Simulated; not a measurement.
# BaAlZnH, HSE06: a self-consistent calculation at fixed positions

Program: an electronic-structure code (development build), plane waves with its own PAW datasets. The cell is a known structure type with other elements put in, at an estimated volume. It was generated, and needn't be a real material.

## Input

Lengths are in Å, energies in eV and positions fractional. Keys for the starting density, mixing and convergence are left out.

```yaml
crystal:
  lattice:
    - [2.144766, 3.714842, 0.0]
    - [-2.144766, 3.714842, 0.0]
    - [0.0, 0.0, 5.149662]
  atoms:
    - { symbol: Ba, position: [0.0, 0.0, 0.0] }
    - { symbol: Al, position: [0.66667, 0.66666, 0.5395] }
    - { symbol: Zn, position: [0.33333, 0.33334, 0.4551] }
    - { symbol: H, position: [0.66667, 0.66666, 0.8703] }
kpoints:
  mp_grid: { grid: [3, 3, 2], shift: [0, 0, 0] }
magnetization:
  spin_polarized: false
scf:
  occupations: { method: fermi_dirac }
hamiltonian:
  pseudopotentials: { kind: paw }
  xc: hse06
basis:
  ecutwfc: 420
```

## Result

The hybrid ran on the mesh above. Its free energy and density were then corrected to a 5×5×4 mesh, by adding the change that a PBE run showed between the two meshes.

- Free energy: -9827.6118 eV per cell, -2456.9029 eV per atom (its zero depends on the PAW datasets)
- Valence electrons: 26
- k-points at the start of the run: 6
- Spin: not polarised

Electrons near each atom are the smooth valence density's integral over a sphere (radii in Å: Ba 1.40, Al 1.40, Zn 1.40, H 0.66). The spheres may overlap, only waves up to 11 Å⁻¹ are summed, and the values aren't ionic charges.

| Atom | Electrons |
|---|---|
| Ba 1 | 7.42 |
| Al 2 | 2.22 |
| Zn 3 | 11.35 |
| H 4 | 0.69 |

Long-wave Fourier components of the smooth valence density, as its integral over the cell times exp(-iG·r), in electrons:

| h k l | d, Å | Re | Im |
|---|---|---|---|
| 0 0 1 | 5.150 | -4.61 | -1.86 |
| 0 1 0 | 3.715 | -0.82 | -6.53 |
| 1 0 0 | 3.715 | -0.82 | -6.53 |
| 1 1 0 | 3.715 | -0.82 | 6.53 |
| 0 1 1 | 3.013 | 4.86 | 7.93 |
| 0 1 -1 | 3.013 | 10.1 | 6.24 |
| 1 0 1 | 3.013 | 4.86 | 7.93 |
| 1 0 -1 | 3.013 | 10.1 | 6.24 |
| 1 1 1 | 3.013 | 10.1 | -6.24 |
| 1 1 -1 | 3.013 | 4.86 | -7.93 |
| 0 0 2 | 2.575 | 9.12 | 4.78 |
| 1 -1 0 | 2.145 | 8.51 | 0.00 |
| 2 1 0 | 2.145 | 8.51 | 0.00 |
| 1 2 0 | 2.145 | 8.51 | 0.00 |

This state isn't known to be the ground state.
